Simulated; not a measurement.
# SiORu2Er, r2SCAN: a self-consistent calculation at fixed positions

Program: an electronic-structure code (development build), plane waves with its own PAW datasets. The cell is a crystal's, with a point defect. It was generated, and needn't be a real material.

## Input

Lengths are in Å, energies in eV and positions fractional. Keys for the starting density, mixing and convergence are left out.

```yaml
crystal:
  lattice:
    - [0.022217, 3.843047, 0.057202]
    - [3.883949, 0.022217, -0.042607]
    - [2.005008, 1.86292, -4.721793]
  atoms:
    - { symbol: Si, position: [0.420847, 0.379061, 0.219871] }
    - { symbol: O, position: [0.623713, 0.584607, 0.77771] }
    - { symbol: Ru, position: [0.721982, 0.257011, 0.476164] }
    - { symbol: Ru, position: [0.226532, 0.733679, 0.523258] }
    - { symbol: Er, position: [0.005884, 0.007309, 0.996234] }
kpoints:
  mp_grid: { grid: [5, 5, 4], shift: [0.0, 0.0, 0.0] }
magnetization:
  spin_polarized: false
scf:
  occupations: { method: fermi_dirac }
  lower_state_search: standard
hamiltonian:
  pseudopotentials: { kind: paw }
  xc: r2scan
basis:
  ecutwfc: 500
```

## Result

- Free energy: -25085.1533 eV per cell, -5017.0307 eV per atom (its zero depends on the PAW datasets)
- Energy extrapolated to zero smearing: -25084.9524 eV per cell
- Valence electrons: 64
- k-points at the start of the run: 51
- Spin: not polarised

Electrons near each atom are the smooth valence density's integral over a sphere (radii in Å: Si 1.40, O 0.95, Ru 1.40, Er 1.40). The spheres may overlap, only waves up to 11 Å⁻¹ are summed, and the values aren't ionic charges.

| Atom | Electrons |
|---|---|
| Si 1 | 4.51 |
| O 2 | 5.59 |
| Ru 3 | 15.61 |
| Ru 4 | 15.40 |
| Er 5 | 20.14 |

Long-wave Fourier components of the smooth valence density, as its integral over the cell times exp(-iG·r), in electrons:

| h k l | d, Å | Re | Im |
|---|---|---|---|
| 0 0 1 | 4.727 | -6.18 | 2.95 |
| 0 1 1 | 3.620 | 10.0 | -3.06 |
| 1 0 0 | 3.596 | 11.0 | 1.91 |
| 0 1 0 | 3.564 | 9.16 | 0.46 |
| 1 0 1 | 3.522 | 14.8 | -1.12 |
| 1 1 1 | 2.748 | 1.20 | -4.04 |
| 1 -1 0 | 2.715 | 0.94 | -3.50 |
| 0 1 2 | 2.474 | 18.8 | -2.45 |
| 1 0 -1 | 2.473 | 12.8 | 1.66 |
| 0 1 -1 | 2.421 | 17.3 | 2.43 |
| 1 0 2 | 2.401 | 9.58 | -3.80 |
| 1 -1 -1 | 2.392 | 27.2 | -1.62 |
| 1 1 0 | 2.381 | 28.0 | -1.43 |
| 1 1 2 | 2.370 | 26.6 | 5.83 |

This state isn't known to be the ground state.
